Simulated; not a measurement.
# Bi4Ba8Sb8, a composed functional: a self-consistent calculation at fixed positions

Program: an electronic-structure code (development build), plane waves with its own PAW datasets. The cell is a crystal's, with a point defect. It was generated, and needn't be a real material.

## Input

Lengths are in Å, energies in eV and positions fractional. Keys for the starting density, mixing and convergence are left out.

```yaml
crystal:
  lattice:
    - [-2.388796, 11.349413, 5.1232]
    - [6.866208, -3.6532, 4.674872]
    - [2.484707, 3.713116, -4.913548]
  atoms:
    - { symbol: Bi, position: [0.963319, 0.968683, 0.071089] }
    - { symbol: Bi, position: [0.020094, 0.478118, 0.544771] }
    - { symbol: Bi, position: [0.516737, 0.521103, 0.044954] }
    - { symbol: Bi, position: [0.469229, 0.978841, 0.50263] }
    - { symbol: Ba, position: [0.366146, 0.593025, 0.554155] }
    - { symbol: Ba, position: [0.3473, 0.123047, 0.082182] }
    - { symbol: Sb, position: [0.851674, 0.109001, 0.489993] }
    - { symbol: Ba, position: [0.866125, 0.649167, 0.053992] }
    - { symbol: Ba, position: [0.12747, 0.403333, 0.99873] }
    - { symbol: Ba, position: [0.143416, 0.887189, 0.36932] }
    - { symbol: Ba, position: [0.623278, 0.911211, 0.023616] }
    - { symbol: Ba, position: [0.634497, 0.357511, 0.407666] }
    - { symbol: Sb, position: [0.37512, 0.785165, 0.116341] }
    - { symbol: Sb, position: [0.33377, 0.212897, 0.590498] }
    - { symbol: Ba, position: [0.866108, 0.272354, 0.121508] }
    - { symbol: Sb, position: [0.860871, 0.703437, 0.569374] }
    - { symbol: Sb, position: [0.174389, 0.306943, 0.422293] }
    - { symbol: Sb, position: [0.132111, 0.810916, 0.907926] }
    - { symbol: Sb, position: [0.666108, 0.754459, 0.381424] }
    - { symbol: Sb, position: [0.62855, 0.22917, 0.826256] }
kpoints:
  mp_grid: { grid: [2, 2, 3], shift: [0.0, 0.0, 0.0] }
magnetization:
  spin_polarized: false
scf:
  occupations: { method: gaussian, width: 0.0113 }
  lower_state_search: "off"
hamiltonian:
  pseudopotentials: { kind: paw }
  xc: { exchange: { rpw86: 0.58, rpbe: 0.42 }, correlation: lda }
basis:
  ecutwfc: 420
```

## Result

- Free energy: -151212.1297 eV per cell, -7560.6065 eV per atom (its zero depends on the PAW datasets)
- Energy extrapolated to zero smearing: -151212.1292 eV per cell
- Valence electrons: 260
- k-points at the start of the run: 8
- Spin: not polarised

Electrons near each atom are the smooth valence density's integral over a sphere (radii in Å: Bi 1.40, Ba 1.40, Sb 1.40). The spheres may overlap, only waves up to 11 Å⁻¹ are summed, and the values aren't ionic charges.

| Atom | Electrons |
|---|---|
| Bi 1 | 13.12 |
| Bi 2 | 12.99 |
| Bi 3 | 12.92 |
| Bi 4 | 13.00 |
| Ba 5 | 7.46 |
| Ba 6 | 7.48 |
| Sb 7 | 13.08 |
| Ba 8 | 7.59 |
| Ba 9 | 7.41 |
| Ba 10 | 7.50 |
| Ba 11 | 7.47 |
| Ba 12 | 7.43 |
| Sb 13 | 13.36 |
| Sb 14 | 13.30 |
| Ba 15 | 7.54 |
| Sb 16 | 13.16 |
| Sb 17 | 13.40 |
| Sb 18 | 13.31 |
| Sb 19 | 13.21 |
| Sb 20 | 13.21 |

Long-wave Fourier components of the smooth valence density, as its integral over the cell times exp(-iG·r), in electrons:

| h k l | d, Å | Re | Im |
|---|---|---|---|
| 1 0 0 | 12.106 | -0.38 | -1.56 |
| 0 1 0 | 8.271 | 9.66 | 4.77 |
| 1 -1 0 | 7.889 | 2.07 | -3.29 |
| 0 0 1 | 6.280 | -16.2 | -18.0 |
| 1 1 0 | 6.107 | -12.1 | 3.56 |
| 2 0 0 | 6.053 | 11.6 | 6.12 |
| 0 1 -1 | 5.933 | -7.55 | 26.0 |
| 1 -1 1 | 5.891 | 18.4 | -26.9 |
| 1 0 1 | 5.667 | -3.29 | -1.51 |
| 2 -1 0 | 5.665 | 2.33 | 4.92 |
| 1 0 -1 | 5.487 | -6.06 | -3.94 |
| 1 1 -1 | 4.900 | 79.7 | 2.78 |
| 2 -1 1 | 4.830 | 10.8 | -6.03 |
| 2 0 1 | 4.447 | 21.5 | -12.8 |

This state isn't known to be the ground state.
